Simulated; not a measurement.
# Zn2YIO4, BLYP: a self-consistent calculation at fixed positions

Program: an electronic-structure code (development build), plane waves with its own PAW datasets. The cell is a known structure type with other elements put in, at an estimated volume. It was generated, and needn't be a real material.

## Input

Lengths are in Å, energies in eV and positions fractional. Keys for the starting density, mixing and convergence are left out.

```yaml
crystal:
  lattice:
    - [3.564379, 0.0, 0.0]
    - [0.0, 3.564379, 0.0]
    - [0.0, 0.0, 8.735138]
  atoms:
    - { symbol: Zn, position: [0.5, 0.5, 0.7414] }
    - { symbol: Zn, position: [0.5, 0.5, 0.2586] }
    - { symbol: "Y", position: [0.0, 0.0, 0.0] }
    - { symbol: I, position: [0.0, 0.0, 0.5] }
    - { symbol: O, position: [0.5, 0.0, 0.858] }
    - { symbol: O, position: [0.0, 0.5, 0.858] }
    - { symbol: O, position: [0.5, 0.0, 0.142] }
    - { symbol: O, position: [0.0, 0.5, 0.142] }
kpoints:
  mp_grid: { grid: [5, 5, 2], shift: [0.0, 0.0, 0.5] }
magnetization:
  spin_polarized: false
scf:
  occupations: { method: cold, width: 0.1112 }
  lower_state_search: "off"
hamiltonian:
  pseudopotentials: { kind: paw }
  xc: blyp
basis:
  ecutwfc: 420
```

## Result

- Free energy: -20325.7359 eV per cell, -2540.7170 eV per atom (its zero depends on the PAW datasets)
- Energy extrapolated to zero smearing: -20325.7347 eV per cell
- Valence electrons: 76
- k-points at the start of the run: 6
- Spin: not polarised

Electrons near each atom are the smooth valence density's integral over a sphere (radii in Å: Zn 1.40, Y 1.40, I 1.40, O 0.95). The spheres may overlap, only waves up to 11 Å⁻¹ are summed, and the values aren't ionic charges.

| Atom | Electrons |
|---|---|
| Zn 1 | 11.40 |
| Zn 2 | 11.40 |
| Y 3 | 9.61 |
| I 4 | 15.14 |
| O 5 | 5.70 |
| O 6 | 5.70 |
| O 7 | 5.70 |
| O 8 | 5.70 |

Long-wave Fourier components of the smooth valence density, as its integral over the cell times exp(-iG·r), in electrons:

| h k l | d, Å | Re | Im |
|---|---|---|---|
| 0 0 1 | 8.735 | 7.55 | 0.00 |
| 0 0 2 | 4.368 | -3.70 | 0.00 |
| 0 1 0 | 3.564 | -0.07 | 0.00 |
| 1 0 0 | 3.564 | -0.07 | 0.00 |
| 0 1 1 | 3.300 | -4.02 | 0.00 |
| 0 1 -1 | 3.300 | -4.02 | 0.00 |
| 1 0 1 | 3.300 | -4.02 | 0.00 |
| 1 0 -1 | 3.300 | -4.02 | 0.00 |
| 0 0 3 | 2.912 | -17.9 | 0.00 |
| 0 1 2 | 2.761 | 30.2 | 0.00 |
| 0 1 -2 | 2.761 | 30.2 | 0.00 |
| 1 0 2 | 2.761 | 30.2 | 0.00 |
| 1 0 -2 | 2.761 | 30.2 | 0.00 |
| 1 1 0 | 2.520 | 12.1 | 0.00 |

This state isn't known to be the ground state.
